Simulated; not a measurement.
# Si2, r2SCAN: a self-consistent calculation at fixed positions

Program: an electronic-structure code (development build), plane waves with its own PAW datasets. The cell is a known structure type with other elements put in, then strained and with its atoms displaced. It was generated, and needn't be a real material.

## Input

Lengths are in Å, energies in eV and positions fractional. Keys for the starting density, mixing and convergence are left out.

```yaml
crystal:
  lattice:
    - [1.39892, 2.42773, 0.016507]
    - [-1.391005, 2.42316, 0.014403]
    - [0.003294, 0.027933, 4.373444]
  atoms:
    - { symbol: Si, position: [0.420099, 0.271652, 0.289675] }
    - { symbol: Si, position: [0.655673, 0.680333, 0.804139] }
kpoints:
  mp_grid: { grid: [7, 7, 4], shift: [0.0, 0.0, 0.0] }
magnetization:
  spin_polarized: false
scf:
  occupations: { method: fermi_dirac, width: 0.0103 }
  lower_state_search: "off"
hamiltonian:
  pseudopotentials: { kind: paw }
  xc: r2scan
basis:
  ecutwfc: 500
```

## Result

- Free energy: -1276.6051 eV per cell, -638.3026 eV per atom (its zero depends on the PAW datasets)
- Energy extrapolated to zero smearing: -1276.6050 eV per cell
- Valence electrons: 8
- k-points at the start of the run: 99
- Spin: not polarised

Electrons near each atom are the smooth valence density's integral over a sphere (radii in Å: Si 1.40). The spheres may overlap, only waves up to 11 Å⁻¹ are summed, and the values aren't ionic charges.

| Atom | Electrons |
|---|---|
| Si 1 | 3.34 |
| Si 2 | 3.34 |

Long-wave Fourier components of the smooth valence density, as its integral over the cell times exp(-iG·r), in electrons:

| h k l | d, Å | Re | Im |
|---|---|---|---|
| 0 0 1 | 4.373 | 0.19 | -0.06 |
| 1 1 0 | 2.425 | -0.34 | 0.03 |
| 1 0 0 | 2.422 | -0.57 | 0.14 |
| 0 1 0 | 2.415 | -0.19 | -0.03 |
| 0 0 2 | 2.187 | -0.24 | 0.16 |
| 1 1 1 | 2.132 | 0.17 | -0.07 |
| 1 0 1 | 2.126 | -0.12 | 0.07 |
| 0 1 1 | 2.119 | -0.17 | 0.02 |
| 1 0 -1 | 2.112 | 0.09 | 0.00 |
| 1 1 -1 | 2.110 | -0.14 | -0.03 |
| 0 1 -1 | 2.110 | 0.13 | 0.06 |
| 1 1 2 | 1.634 | -0.16 | 0.13 |
| 1 0 2 | 1.629 | -0.20 | 0.21 |
| 0 1 2 | 1.625 | -0.04 | 0.02 |

This state isn't known to be the ground state.
